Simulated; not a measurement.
# KSmSe2, r2SCAN: a self-consistent calculation at fixed positions

Program: an electronic-structure code (development build), plane waves with its own PAW datasets. The cell is a known structure type with other elements put in, at an estimated volume. It was generated, and needn't be a real material.

## Input

Lengths are in Å, energies in eV and positions fractional. Keys for the starting density, mixing and convergence are left out.

```yaml
crystal:
  lattice:
    - [2.095609, 3.629699, 0.0]
    - [-2.095609, 3.629699, 0.0]
    - [0.0, -2.419799, 7.426806]
  atoms:
    - { symbol: K, position: [0.0, 0.0, 0.0] }
    - { symbol: Sm, position: [0.5, 0.5, 0.5] }
    - { symbol: Se, position: [0.2352, 0.2352, 0.7056] }
    - { symbol: Se, position: [0.7648, 0.7648, 0.2944] }
kpoints:
  mp_grid: { grid: [5, 5, 3], shift: [0.5, 0.5, 0.0] }
magnetization:
  spin_polarized: false
scf:
  occupations: { method: fermi_dirac }
hamiltonian:
  pseudopotentials: { kind: paw }
  xc: r2scan
basis:
  ecutwfc: 500
```

## Result

- Free energy: -20759.5336 eV per cell, -5189.8834 eV per atom (its zero depends on the PAW datasets)
- Energy extrapolated to zero smearing: -20759.4257 eV per cell
- Valence electrons: 57
- k-points at the start of the run: 38 (the crystal's symmetry wasn't imposed)
- Spin: not polarised

Electrons near each atom are the smooth valence density's integral over a sphere (radii in Å: K 1.40, Sm 1.40, Se 1.40). The spheres may overlap, only waves up to 11 Å⁻¹ are summed, and the values aren't ionic charges.

| Atom | Electrons |
|---|---|
| K 1 | 7.84 |
| Sm 2 | 13.64 |
| Se 3 | 15.20 |
| Se 4 | 15.20 |

Long-wave Fourier components of the smooth valence density, as its integral over the cell times exp(-iG·r), in electrons:

| h k l | d, Å | Re | Im |
|---|---|---|---|
| 0 0 1 | 7.427 | -14.4 | 0.00 |
| 0 0 2 | 3.713 | -4.81 | 0.00 |
| 0 1 0 | 3.583 | -1.91 | 0.00 |
| 1 0 0 | 3.583 | -1.91 | 0.00 |
| 1 1 -1 | 3.583 | -1.92 | 0.00 |
| 0 1 -1 | 3.451 | -8.05 | 0.00 |
| 1 0 -1 | 3.451 | -8.07 | 0.00 |
| 1 1 0 | 3.451 | -8.05 | 0.00 |
| 0 1 1 | 3.041 | 34.5 | 0.00 |
| 1 0 1 | 3.041 | 34.5 | 0.00 |
| 1 1 -2 | 3.041 | 34.5 | 0.00 |
| 0 1 -2 | 2.814 | 6.06 | 0.00 |
| 1 0 -2 | 2.814 | 6.07 | 0.00 |
| 1 1 1 | 2.814 | 6.06 | 0.00 |

This state isn't known to be the ground state.
